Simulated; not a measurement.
# Rb3Au3Sb2, a composed functional: a self-consistent calculation at fixed positions

Program: an electronic-structure code (development build), plane waves with its own PAW datasets. The cell is strained, with displaced atoms. It was generated, and needn't be a real material.

## Input

Lengths are in Å, energies in eV and positions fractional. Keys for the starting density, mixing and convergence are left out.

```yaml
crystal:
  lattice:
    - [3.153449, 5.277477, -0.011584]
    - [-3.395771, 5.417382, 0.207614]
    - [-3.560969, 1.979428, 7.726227]
  atoms:
    - { symbol: Rb, position: [0.491976, 0.992608, 0.497243] }
    - { symbol: Rb, position: [0.076137, 0.837524, 0.246055] }
    - { symbol: Rb, position: [0.90685, 0.166626, 0.758025] }
    - { symbol: Au, position: [0.498857, 0.504875, 0.99747] }
    - { symbol: Au, position: [0.983548, 0.505452, 0.001226] }
    - { symbol: Au, position: [0.498154, 0.987929, 0.007552] }
    - { symbol: Sb, position: [0.248056, 0.511467, 0.744458] }
    - { symbol: Sb, position: [0.741105, 0.506918, 0.255452] }
kpoints:
  mp_grid: { grid: [4, 4, 3], shift: [0.0, 0.0, 0.0] }
magnetization:
  spin_polarized: false
scf:
  occupations: { method: cold, width: 0.013 }
  lower_state_search: "off"
hamiltonian:
  pseudopotentials: { kind: paw }
  xc:
    exchange: { pbe: { weight: 1.0, kappa: 1.084, mu: 0.1092 } }
    correlation: pbe
basis:
  ecutwfc: 420
```

## Result

- Free energy: -61288.1101 eV per cell, -7661.0138 eV per atom (its zero depends on the PAW datasets)
- Energy extrapolated to zero smearing: -61288.1101 eV per cell
- Valence electrons: 114
- k-points at the start of the run: 26
- Spin: not polarised

Electrons near each atom are the smooth valence density's integral over a sphere (radii in Å: Rb 1.40, Au 1.40, Sb 1.40). The spheres may overlap, only waves up to 11 Å⁻¹ are summed, and the values aren't ionic charges.

| Atom | Electrons |
|---|---|
| Rb 1 | 7.44 |
| Rb 2 | 7.47 |
| Rb 3 | 7.47 |
| Au 4 | 17.83 |
| Au 5 | 17.78 |
| Au 6 | 17.89 |
| Sb 7 | 13.19 |
| Sb 8 | 13.28 |

Long-wave Fourier components of the smooth valence density, as its integral over the cell times exp(-iG·r), in electrons:

| h k l | d, Å | Re | Im |
|---|---|---|---|
| 0 0 1 | 7.568 | 44.7 | -0.82 |
| 0 1 1 | 5.611 | -10.7 | 0.61 |
| 1 0 0 | 5.275 | -11.9 | 1.61 |
| 1 1 0 | 5.162 | -10.0 | -3.05 |
| 1 0 -1 | 5.003 | -26.8 | 0.81 |
| 0 1 0 | 4.938 | -27.0 | 3.82 |
| 1 1 1 | 4.896 | -26.9 | -0.23 |
| 0 1 2 | 4.173 | 8.22 | -0.19 |
| 1 0 1 | 3.868 | 7.41 | 2.41 |
| 1 1 -1 | 3.828 | 7.77 | -3.85 |
| 0 0 2 | 3.784 | 15.1 | -0.65 |
| 1 0 -2 | 3.560 | -24.6 | -0.18 |
| 1 1 2 | 3.517 | -25.6 | -1.27 |
| 0 1 -1 | 3.426 | -24.9 | 2.36 |

This state isn't known to be the ground state.
